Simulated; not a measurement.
# Sn2Zn6Pb4, a composed functional: a self-consistent calculation at fixed positions

Program: an electronic-structure code (development build), plane waves with its own PAW datasets. The cell is a known structure type with other elements put in, at an estimated volume. It was generated, and needn't be a real material.

## Input

Lengths are in Å, energies in eV and positions fractional. Keys for the starting density, mixing and convergence are left out.

```yaml
crystal:
  lattice:
    - [0.0, 7.35105, 0.0]
    - [6.380211, -3.675525, 0.0]
    - [4.07288, 0.0, -6.789152]
  atoms:
    - { symbol: Sn, position: [0.15932, 0.4856, 0.8429] }
    - { symbol: Sn, position: [0.32628, 0.4856, 0.3429] }
    - { symbol: Zn, position: [0.18079, 0.20634, 0.7315] }
    - { symbol: Zn, position: [0.02555, 0.20634, 0.2315] }
    - { symbol: Zn, position: [0.53428, 0.86988, 0.7212] }
    - { symbol: Zn, position: [0.3356, 0.86988, 0.2212] }
    - { symbol: Zn, position: [0.85252, 0.53364, 0.7492] }
    - { symbol: Zn, position: [0.68112, 0.53364, 0.2492] }
    - { symbol: Pb, position: [0.496, 0.122, 0.84] }
    - { symbol: Pb, position: [0.626, 0.122, 0.34] }
    - { symbol: Pb, position: [0.783, 0.744, 0.897] }
    - { symbol: Pb, position: [0.961, 0.744, 0.397] }
kpoints:
  mp_grid: { grid: [3, 4, 3], shift: [0.0, 0.5, 0.5] }
magnetization:
  spin_polarized: false
scf:
  occupations: { method: fermi_dirac }
  lower_state_search: "off"
hamiltonian:
  pseudopotentials: { kind: paw }
  xc: { exchange: b88, correlation: lda }
basis:
  ecutwfc: 420
```

## Result

- Free energy: -80554.1354 eV per cell, -6712.8446 eV per atom (its zero depends on the PAW datasets)
- Energy extrapolated to zero smearing: -80554.0012 eV per cell
- Valence electrons: 156
- k-points at the start of the run: 18
- Spin: not polarised

Electrons near each atom are the smooth valence density's integral over a sphere (radii in Å: Sn 1.40, Zn 1.40, Pb 1.40). The spheres may overlap, only waves up to 11 Å⁻¹ are summed, and the values aren't ionic charges.

| Atom | Electrons |
|---|---|
| Sn 1 | 12.40 |
| Sn 2 | 12.40 |
| Zn 3 | 11.25 |
| Zn 4 | 11.25 |
| Zn 5 | 11.51 |
| Zn 6 | 11.51 |
| Zn 7 | 11.65 |
| Zn 8 | 11.65 |
| Pb 9 | 12.21 |
| Pb 10 | 12.21 |
| Pb 11 | 12.26 |
| Pb 12 | 12.26 |

Long-wave Fourier components of the smooth valence density, as its integral over the cell times exp(-iG·r), in electrons:

| h k l | d, Å | Re | Im |
|---|---|---|---|
| 1 -1 0 | 6.102 | -4.15 | -1.64 |
| 1 0 0 | 6.102 | -4.15 | 1.64 |
| 0 1 0 | 5.471 | -8.15 | 4.34 |
| 1 0 1 | 5.368 | -1.35 | 2.98 |
| 1 -1 -1 | 5.368 | 1.35 | 2.99 |
| 1 -1 1 | 4.003 | -0.23 | -0.52 |
| 1 0 -1 | 4.003 | 0.23 | -0.52 |
| 0 1 2 | 3.929 | -0.68 | 0.06 |
| 1 1 1 | 3.681 | -12.9 | -53.5 |
| 1 -2 -1 | 3.681 | 12.9 | -53.5 |
| 2 -1 0 | 3.675 | 54.8 | 0.00 |
| 1 0 2 | 3.411 | 2.28 | 4.90 |
| 1 -1 -2 | 3.411 | 2.28 | -4.89 |
| 0 0 2 | 3.395 | -62.0 | 37.3 |

This state isn't known to be the ground state.
